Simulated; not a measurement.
# Ba4Sb4Zn2, PBE: a self-consistent calculation at fixed positions

Program: an electronic-structure code (development build), plane waves with its own PAW datasets. The cell is a crystal's, with a point defect. It was generated, and needn't be a real material.

## Input

Lengths are in Å, energies in eV and positions fractional. Keys for the starting density, mixing and convergence are left out.

```yaml
crystal:
  lattice:
    - [-0.017193, 0.175086, 6.687436]
    - [7.080692, -3.522351, 3.235797]
    - [6.889083, 3.112028, -3.270711]
  atoms:
    - { symbol: Ba, position: [0.378741, 0.035382, 0.713624] }
    - { symbol: Ba, position: [0.710607, 0.8894, 0.346258] }
    - { symbol: Ba, position: [0.221594, 0.652821, 0.044192] }
    - { symbol: Ba, position: [0.808739, 0.331221, 0.953921] }
    - { symbol: Sb, position: [0.27543, 0.854519, 0.359875] }
    - { symbol: Sb, position: [0.650404, 0.20785, 0.565666] }
    - { symbol: Zn, position: [0.20554, 0.412411, 0.819045] }
    - { symbol: Sb, position: [0.801489, 0.555777, 0.196673] }
    - { symbol: Sb, position: [0.265743, 0.507206, 0.501236] }
    - { symbol: Zn, position: [0.707015, 0.470381, 0.493136] }
kpoints:
  mp_grid: { grid: [4, 3, 3], shift: [0.5, 0.0, 0.0] }
magnetization:
  spin_polarized: false
scf:
  occupations: { method: gaussian, width: 0.0518 }
  lower_state_search: "off"
hamiltonian:
  pseudopotentials: { kind: paw }
  xc: pbe
basis:
  ecutwfc: 420
```

## Result

- Free energy: -56376.1423 eV per cell, -5637.6142 eV per atom (its zero depends on the PAW datasets)
- Energy extrapolated to zero smearing: -56376.1364 eV per cell
- Valence electrons: 124
- k-points at the start of the run: 18
- Spin: not polarised

Electrons near each atom are the smooth valence density's integral over a sphere (radii in Å: Ba 1.40, Sb 1.40, Zn 1.40). The spheres may overlap, only waves up to 11 Å⁻¹ are summed, and the values aren't ionic charges.

| Atom | Electrons |
|---|---|
| Ba 1 | 7.44 |
| Ba 2 | 7.45 |
| Ba 3 | 7.45 |
| Ba 4 | 7.45 |
| Sb 5 | 13.26 |
| Sb 6 | 13.49 |
| Zn 7 | 11.18 |
| Sb 8 | 13.30 |
| Sb 9 | 13.42 |
| Zn 10 | 11.59 |

Long-wave Fourier components of the smooth valence density, as its integral over the cell times exp(-iG·r), in electrons:

| h k l | d, Å | Re | Im |
|---|---|---|---|
| 0 1 1 | 6.975 | 26.9 | 4.07 |
| 0 1 0 | 6.257 | -28.9 | -2.18 |
| 1 0 -1 | 6.032 | 6.67 | 3.07 |
| 1 1 0 | 6.019 | 5.10 | 0.85 |
| 0 0 1 | 5.969 | -26.6 | -6.41 |
| 1 0 0 | 4.893 | -8.94 | -1.11 |
| 1 1 -1 | 4.643 | 5.46 | -2.75 |
| 1 -1 -1 | 4.094 | 18.2 | 5.39 |
| 0 2 1 | 3.949 | -10.7 | -8.01 |
| 1 2 0 | 3.937 | 11.7 | -4.34 |
| 1 1 1 | 3.924 | -28.6 | -10.3 |
| 1 -1 -2 | 3.821 | 3.36 | 2.28 |
| 1 2 1 | 3.812 | 4.95 | 2.85 |
| 1 0 -2 | 3.797 | -23.8 | 1.93 |

This state isn't known to be the ground state.
